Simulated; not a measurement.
# Pd4Pb2La4, PBE: a self-consistent calculation at fixed positions

Program: an electronic-structure code (development build), plane waves with its own PAW datasets. The cell matches entry 1532870 of the Crystallography Open Database, at 0.977 times its volume per atom.

## Input

Lengths are in Å, energies in eV and positions fractional. Keys for the starting density, mixing and convergence are left out.

```yaml
crystal:
  lattice:
    - [7.889424, 0.0, 0.0]
    - [0.0, 7.889424, 0.0]
    - [0.0, 0.0, 3.903187]
  atoms:
    - { symbol: Pd, position: [0.3767, 0.8767, 0.0] }
    - { symbol: Pd, position: [0.1233, 0.3767, 0.0] }
    - { symbol: Pd, position: [0.6233, 0.1233, 0.0] }
    - { symbol: Pd, position: [0.8767, 0.6233, 0.0] }
    - { symbol: Pb, position: [0.0, 0.0, 0.0] }
    - { symbol: Pb, position: [0.5, 0.5, 0.0] }
    - { symbol: La, position: [0.1778, 0.6778, 0.5] }
    - { symbol: La, position: [0.3222, 0.1778, 0.5] }
    - { symbol: La, position: [0.8222, 0.3222, 0.5] }
    - { symbol: La, position: [0.6778, 0.8222, 0.5] }
kpoints:
  mp_grid: { grid: [3, 3, 5], shift: [0.5, 0.5, 0.5] }
magnetization:
  spin_polarized: false
scf:
  occupations: { method: fermi_dirac }
  lower_state_search: "off"
hamiltonian:
  pseudopotentials: { kind: paw }
  xc: pbe
basis:
  ecutwfc: 420
```

## Result

- Free energy: -76712.9143 eV per cell, -7671.2914 eV per atom (its zero depends on the PAW datasets)
- Energy extrapolated to zero smearing: -76712.8178 eV per cell
- Valence electrons: 144
- k-points at the start of the run: 9
- Spin: not polarised

Electrons near each atom are the smooth valence density's integral over a sphere (radii in Å: Pd 1.40, Pb 1.40, La 1.40). The spheres may overlap, only waves up to 11 Å⁻¹ are summed, and the values aren't ionic charges.

| Atom | Electrons |
|---|---|
| Pd 1 | 17.37 |
| Pd 2 | 17.37 |
| Pd 3 | 17.37 |
| Pd 4 | 17.37 |
| Pb 5 | 12.11 |
| Pb 6 | 12.11 |
| La 7 | 8.27 |
| La 8 | 8.27 |
| La 9 | 8.27 |
| La 10 | 8.27 |

Long-wave Fourier components of the smooth valence density, as its integral over the cell times exp(-iG·r), in electrons:

| h k l | d, Å | Re | Im |
|---|---|---|---|
| 1 1 0 | 5.579 | -15.5 | 0.00 |
| 1 -1 0 | 5.579 | -15.5 | 0.00 |
| 0 2 0 | 3.945 | 5.77 | 0.00 |
| 2 0 0 | 3.945 | 5.77 | 0.00 |
| 0 0 1 | 3.903 | 51.1 | 0.00 |
| 1 2 0 | 3.528 | 22.1 | 0.00 |
| 1 -2 0 | 3.528 | -22.1 | 0.00 |
| 2 1 0 | 3.528 | -22.1 | 0.00 |
| 2 -1 0 | 3.528 | 22.1 | 0.00 |
| 1 1 1 | 3.198 | -5.62 | 0.00 |
| 1 1 -1 | 3.198 | -5.62 | 0.00 |
| 1 -1 1 | 3.198 | -5.62 | 0.00 |
| 1 -1 -1 | 3.198 | -5.62 | 0.00 |
| 2 2 0 | 2.789 | 19.2 | 0.00 |

This state isn't known to be the ground state.
